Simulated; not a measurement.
# Os2Ga4, r2SCAN: a self-consistent calculation at fixed positions

Program: an electronic-structure code (development build), plane waves with its own PAW datasets. The cell matches entry 1522721 of the Crystallography Open Database, at 1.031 times its volume per atom.

## Input

Lengths are in Å, energies in eV and positions fractional. Keys for the starting density, mixing and convergence are left out.

```yaml
crystal:
  lattice:
    - [0.0, 4.788508, 0.0]
    - [0.0, -2.394254, 4.418258]
    - [4.163174, 2.394254, 0.0]
  atoms:
    - { symbol: Os, position: [0.0, 0.0, 0.0] }
    - { symbol: Os, position: [0.25, 0.5, 0.5] }
    - { symbol: Ga, position: [0.67, 0.0, 0.66] }
    - { symbol: Ga, position: [0.33, 0.0, 0.34] }
    - { symbol: Ga, position: [0.58, 0.5, 0.84] }
    - { symbol: Ga, position: [0.92, 0.5, 0.16] }
kpoints:
  mp_grid: { grid: [5, 4, 4], shift: [0.0, 0.0, 0.5] }
magnetization:
  spin_polarized: false
scf:
  occupations: { method: gaussian, width: 0.0821 }
  lower_state_search: "off"
hamiltonian:
  pseudopotentials: { kind: paw }
  xc: r2scan
basis:
  ecutwfc: 500
```

## Result

- Free energy: -37957.4601 eV per cell, -6326.2434 eV per atom (its zero depends on the PAW datasets)
- Energy extrapolated to zero smearing: -37957.4601 eV per cell
- Valence electrons: 84
- k-points at the start of the run: 40
- Spin: not polarised

Electrons near each atom are the smooth valence density's integral over a sphere (radii in Å: Os 1.40, Ga 1.40). The spheres may overlap, only waves up to 11 Å⁻¹ are summed, and the values aren't ionic charges.

| Atom | Electrons |
|---|---|
| Os 1 | 14.92 |
| Os 2 | 14.92 |
| Ga 3 | 12.40 |
| Ga 4 | 12.40 |
| Ga 5 | 12.40 |
| Ga 6 | 12.40 |

Long-wave Fourier components of the smooth valence density, as its integral over the cell times exp(-iG·r), in electrons:

| h k l | d, Å | Re | Im |
|---|---|---|---|
| 1 0 0 | 3.757 | 1.32 | -1.32 |
| 1 0 1 | 3.757 | 1.32 | 1.32 |
| 1 -1 0 | 3.757 | 1.32 | 1.32 |
| 1 -1 1 | 3.757 | 1.32 | -1.32 |
| 0 1 1 | 3.030 | -1.10 | 0.00 |
| 0 1 -1 | 3.030 | -1.11 | 0.00 |
| 1 1 0 | 2.402 | -0.73 | -0.73 |
| 1 1 1 | 2.402 | -0.73 | 0.73 |
| 1 -2 0 | 2.402 | -0.73 | 0.73 |
| 1 -2 1 | 2.402 | -0.73 | -0.73 |
| 1 0 2 | 2.317 | 22.0 | -22.0 |
| 1 0 -1 | 2.317 | 22.0 | 22.0 |
| 1 -1 2 | 2.317 | 22.0 | 22.0 |
| 1 -1 -1 | 2.317 | 22.0 | -22.0 |

This state isn't known to be the ground state.
